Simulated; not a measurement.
# HgSnCu2S4, PBE: a self-consistent calculation at fixed positions

Program: an electronic-structure code (development build), plane waves with its own PAW datasets. The cell matches entry 2312276 of the Crystallography Open Database, at 1.010 times its volume per atom.

## Input

Lengths are in Å, energies in eV and positions fractional. Keys for the starting density, mixing and convergence are left out.

```yaml
crystal:
  lattice:
    - [0.0, 5.59769, 0.0]
    - [5.59769, 0.0, 0.0]
    - [2.798845, 2.798845, -5.447409]
  atoms:
    - { symbol: Hg, position: [0.0, 0.0, 0.0] }
    - { symbol: Sn, position: [0.5, 0.5, 0.0] }
    - { symbol: Cu, position: [0.25, 0.75, 0.5] }
    - { symbol: Cu, position: [0.75, 0.25, 0.5] }
    - { symbol: S, position: [0.60342, 0.60342, 0.27356] }
    - { symbol: S, position: [0.39658, 0.87698, 0.72644] }
    - { symbol: S, position: [0.12302, 0.12302, 0.27356] }
    - { symbol: S, position: [0.87698, 0.39658, 0.72644] }
kpoints:
  mp_grid: { grid: [4, 4, 4], shift: [0.0, 0.0, 0.5] }
magnetization:
  spin_polarized: false
scf:
  occupations: { method: fermi_dirac }
  lower_state_search: "off"
hamiltonian:
  pseudopotentials: { kind: paw }
  xc: pbe
basis:
  ecutwfc: 420
```

## Result

- Free energy: -36698.5521 eV per cell, -4587.3190 eV per atom (its zero depends on the PAW datasets)
- Energy extrapolated to zero smearing: -36698.5484 eV per cell
- Valence electrons: 96
- k-points at the start of the run: 11
- Spin: not polarised

Electrons near each atom are the smooth valence density's integral over a sphere (radii in Å: Hg 1.40, Sn 1.40, Cu 1.40, S 1.32). The spheres may overlap, only waves up to 11 Å⁻¹ are summed, and the values aren't ionic charges.

| Atom | Electrons |
|---|---|
| Hg 1 | 18.59 |
| Sn 2 | 12.36 |
| Cu 3 | 18.67 |
| Cu 4 | 18.67 |
| S 5 | 5.42 |
| S 6 | 5.42 |
| S 7 | 5.42 |
| S 8 | 5.42 |

Long-wave Fourier components of the smooth valence density, as its integral over the cell times exp(-iG·r), in electrons:

| h k l | d, Å | Re | Im |
|---|---|---|---|
| 0 0 1 | 5.447 | -8.99 | 0.00 |
| 0 1 0 | 4.979 | 4.83 | 0.00 |
| 0 1 1 | 4.979 | 4.83 | 0.00 |
| 1 0 0 | 4.979 | 4.83 | 0.00 |
| 1 0 1 | 4.979 | 4.83 | 0.00 |
| 1 1 1 | 3.958 | -7.47 | 0.00 |
| 1 -1 0 | 3.958 | -7.47 | 0.00 |
| 1 1 0 | 3.202 | 51.6 | -11.5 |
| 1 1 2 | 3.202 | 51.6 | 11.5 |
| 1 -1 1 | 3.202 | 51.6 | -11.5 |
| 1 -1 -1 | 3.202 | 51.6 | 11.5 |
| 0 1 2 | 3.047 | 5.07 | 0.00 |
| 0 1 -1 | 3.047 | 5.07 | 0.00 |
| 1 0 2 | 3.047 | 5.07 | 0.00 |

This state isn't known to be the ground state.
